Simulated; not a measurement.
# Sn2Lu2Ag2, PBE: a self-consistent calculation at fixed positions

Program: an electronic-structure code (development build), plane waves with its own PAW datasets. The cell matches entry 7209347 of the Crystallography Open Database, at 1.020 times its volume per atom.

## Input

Lengths are in Å, energies in eV and positions fractional. Keys for the starting density, mixing and convergence are left out.

```yaml
crystal:
  lattice:
    - [4.66547, 0.0, 0.0]
    - [-2.332735, 4.040418, 0.0]
    - [0.0, 0.0, 7.279542]
  atoms:
    - { symbol: Sn, position: [0.3333, 0.6667, 0.279] }
    - { symbol: Sn, position: [0.6666, 0.3333, 0.779] }
    - { symbol: Lu, position: [0.0, 0.0, 0.0] }
    - { symbol: Lu, position: [0.0, 0.0, 0.5] }
    - { symbol: Ag, position: [0.3333, 0.6667, 0.685] }
    - { symbol: Ag, position: [0.6666, 0.3333, 0.185] }
kpoints:
  mp_grid: { grid: [5, 5, 3], shift: [0.0, 0.0, 0.0] }
magnetization:
  spin_polarized: false
scf:
  occupations: { method: fermi_dirac, width: 0.0457 }
  lower_state_search: "off"
hamiltonian:
  pseudopotentials: { kind: paw }
  xc: pbe
basis:
  ecutwfc: 420
```

## Result

- Free energy: -56697.3669 eV per cell, -9449.5612 eV per atom (its zero depends on the PAW datasets)
- Energy extrapolated to zero smearing: -56697.3655 eV per cell
- Valence electrons: 116
- k-points at the start of the run: 24
- Spin: not polarised

Electrons near each atom are the smooth valence density's integral over a sphere (radii in Å: Sn 1.40, Lu 1.40, Ag 1.40). The spheres may overlap, only waves up to 11 Å⁻¹ are summed, and the values aren't ionic charges.

| Atom | Electrons |
|---|---|
| Sn 1 | 12.40 |
| Sn 2 | 12.40 |
| Lu 3 | 22.81 |
| Lu 4 | 22.81 |
| Ag 5 | 18.21 |
| Ag 6 | 18.21 |

Long-wave Fourier components of the smooth valence density, as its integral over the cell times exp(-iG·r), in electrons:

| h k l | d, Å | Re | Im |
|---|---|---|---|
| 0 1 0 | 4.040 | 14.5 | 0.00 |
| 1 0 0 | 4.040 | 14.4 | -0.01 |
| 1 -1 0 | 4.040 | 14.4 | -0.01 |
| 0 0 2 | 3.640 | 0.58 | -14.0 |
| 0 1 1 | 3.533 | -6.44 | -12.6 |
| 0 1 -1 | 3.533 | 6.44 | -12.6 |
| 1 0 1 | 3.533 | 6.44 | 12.6 |
| 1 0 -1 | 3.533 | -6.44 | 12.6 |
| 1 -1 1 | 3.533 | -6.44 | -12.6 |
| 1 -1 -1 | 3.533 | 6.44 | -12.6 |
| 0 1 2 | 2.704 | 46.9 | 5.79 |
| 0 1 -2 | 2.704 | 46.9 | -5.79 |
| 1 0 2 | 2.704 | 46.9 | 5.80 |
| 1 0 -2 | 2.704 | 46.9 | -5.79 |

This state isn't known to be the ground state.
